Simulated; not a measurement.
# Te2ISb, PBE: a self-consistent calculation at fixed positions

Program: an electronic-structure code (development build), plane waves with its own PAW datasets. The cell is a known structure type with other elements put in, then strained and with its atoms displaced. It was generated, and needn't be a real material.

## Input

Lengths are in Å, energies in eV and positions fractional. Keys for the starting density, mixing and convergence are left out.

```yaml
crystal:
  lattice:
    - [4.719382, 0.000816, 0.01189]
    - [-2.358984, 4.065267, -0.006915]
    - [-2.340039, 1.352988, 7.699488]
  atoms:
    - { symbol: Te, position: [0.22141, 0.737047, 0.68591] }
    - { symbol: Te, position: [0.771358, 0.248107, 0.231888] }
    - { symbol: I, position: [0.531403, 0.442076, 0.540929] }
    - { symbol: Sb, position: [0.989181, 0.932309, 0.95977] }
kpoints:
  mp_grid: { grid: [5, 5, 3], shift: [0.0, 0.5, 0.0] }
magnetization:
  spin_polarized: false
scf:
  occupations: { method: fermi_dirac }
  lower_state_search: "off"
hamiltonian:
  pseudopotentials: { kind: paw }
  xc: pbe
basis:
  ecutwfc: 420
```

## Result

- Free energy: -27955.5953 eV per cell, -6988.8988 eV per atom (its zero depends on the PAW datasets)
- Energy extrapolated to zero smearing: -27955.5343 eV per cell
- Valence electrons: 64
- k-points at the start of the run: 38
- Spin: not polarised

Electrons near each atom are the smooth valence density's integral over a sphere (radii in Å: Te 1.40, I 1.40, Sb 1.40). The spheres may overlap, only waves up to 11 Å⁻¹ are summed, and the values aren't ionic charges.

| Atom | Electrons |
|---|---|
| Te 1 | 13.99 |
| Te 2 | 13.89 |
| I 3 | 15.04 |
| Sb 4 | 12.76 |

Long-wave Fourier components of the smooth valence density, as its integral over the cell times exp(-iG·r), in electrons:

| h k l | d, Å | Re | Im |
|---|---|---|---|
| 0 0 1 | 7.706 | -5.82 | 6.17 |
| 1 0 0 | 4.023 | 2.18 | 3.26 |
| 1 -1 -1 | 4.016 | -2.50 | -2.59 |
| 0 1 0 | 4.005 | -2.58 | -0.06 |
| 1 -1 0 | 3.854 | -2.27 | -9.54 |
| 0 0 2 | 3.853 | 0.88 | -11.5 |
| 1 0 -1 | 3.844 | 0.47 | 4.03 |
| 0 1 1 | 3.835 | -0.96 | 1.20 |
| 1 0 1 | 3.341 | 37.6 | 3.58 |
| 1 -1 -2 | 3.326 | 34.2 | -18.0 |
| 0 1 -1 | 3.326 | 38.0 | 3.74 |
| 1 -1 1 | 3.067 | 6.74 | 7.76 |
| 1 0 -2 | 3.054 | 0.54 | -8.15 |
| 0 1 2 | 3.052 | 0.29 | 11.9 |

This state isn't known to be the ground state.
